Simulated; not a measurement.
# F8Ni4, a composed functional: a self-consistent calculation at fixed positions

Program: an electronic-structure code (development build), plane waves with its own PAW datasets. The cell is a known structure type with other elements put in, then strained and with its atoms displaced. It was generated, and needn't be a real material.

## Input

Lengths are in Å, energies in eV and positions fractional. Keys for the starting density, mixing and convergence are left out.

```yaml
crystal:
  lattice:
    - [5.29754, 0.161265, -0.020102]
    - [0.168882, 5.273611, 0.019599]
    - [-0.018416, 0.017145, 4.600695]
  atoms:
    - { symbol: F, position: [0.276734, 0.888704, 0.208521] }
    - { symbol: F, position: [0.119673, 0.138299, 0.709341] }
    - { symbol: F, position: [0.838469, 0.621706, 0.810564] }
    - { symbol: F, position: [0.704754, 0.360378, 0.307935] }
    - { symbol: F, position: [0.692824, 0.125617, 0.804115] }
    - { symbol: F, position: [0.847586, 0.876012, 0.32832] }
    - { symbol: F, position: [0.232785, 0.396155, 0.216362] }
    - { symbol: F, position: [0.326463, 0.620179, 0.681174] }
    - { symbol: Ni, position: [0.02646, 0.013334, 0.982956] }
    - { symbol: Ni, position: [0.500242, 0.016936, 0.505675] }
    - { symbol: Ni, position: [0.519973, 0.499063, 0.006491] }
    - { symbol: Ni, position: [0.99228, 0.464631, 0.525401] }
kpoints:
  mp_grid: { grid: [4, 4, 4], shift: [0.0, 0.0, 0.0] }
magnetization:
  spin_polarized: false
scf:
  occupations: { method: fermi_dirac, width: 0.0556 }
  lower_state_search: "off"
hamiltonian:
  pseudopotentials: { kind: paw }
  xc:
    exchange: { pbe: { weight: 1.0, kappa: 0.76, mu: 0.1517 } }
    correlation: pbesol
total_charge: 1
basis:
  ecutwfc: 420
```

## Result

- Free energy: -29691.9065 eV per cell, -2474.3255 eV per atom (its zero depends on the PAW datasets)
- Energy extrapolated to zero smearing: -29691.8353 eV per cell
- Valence electrons: 127
- k-points at the start of the run: 36
- Spin: not polarised

Electrons near each atom are the smooth valence density's integral over a sphere (radii in Å: F 0.96, Ni 1.38). The spheres may overlap, only waves up to 11 Å⁻¹ are summed, and the values aren't ionic charges.

| Atom | Electrons |
|---|---|
| F 1 | 6.69 |
| F 2 | 6.94 |
| F 3 | 6.69 |
| F 4 | 6.68 |
| F 5 | 6.68 |
| F 6 | 6.61 |
| F 7 | 6.67 |
| F 8 | 6.62 |
| Ni 9 | 19.29 |
| Ni 10 | 17.37 |
| Ni 11 | 17.78 |
| Ni 12 | 18.02 |

Long-wave Fourier components of the smooth valence density, as its integral over the cell times exp(-iG·r), in electrons:

| h k l | d, Å | Re | Im |
|---|---|---|---|
| 1 0 0 | 5.290 | 4.26 | 0.26 |
| 0 1 0 | 5.266 | -0.15 | -7.38 |
| 0 0 1 | 4.601 | -1.96 | 3.87 |
| 1 1 0 | 3.854 | 5.52 | -4.99 |
| 1 -1 0 | 3.620 | 1.27 | -1.66 |
| 1 0 -1 | 3.485 | 2.24 | -6.71 |
| 0 1 1 | 3.478 | 0.63 | 2.91 |
| 1 0 1 | 3.457 | -3.29 | 3.85 |
| 0 1 -1 | 3.451 | -1.46 | 2.60 |
| 1 1 -1 | 2.955 | 44.1 | -0.36 |
| 1 1 1 | 2.954 | 50.2 | -6.01 |
| 1 -1 -1 | 2.860 | 52.7 | -3.86 |
| 1 -1 1 | 2.830 | 42.9 | -7.95 |
| 2 0 0 | 2.645 | 25.1 | -3.17 |

This state isn't known to be the ground state.
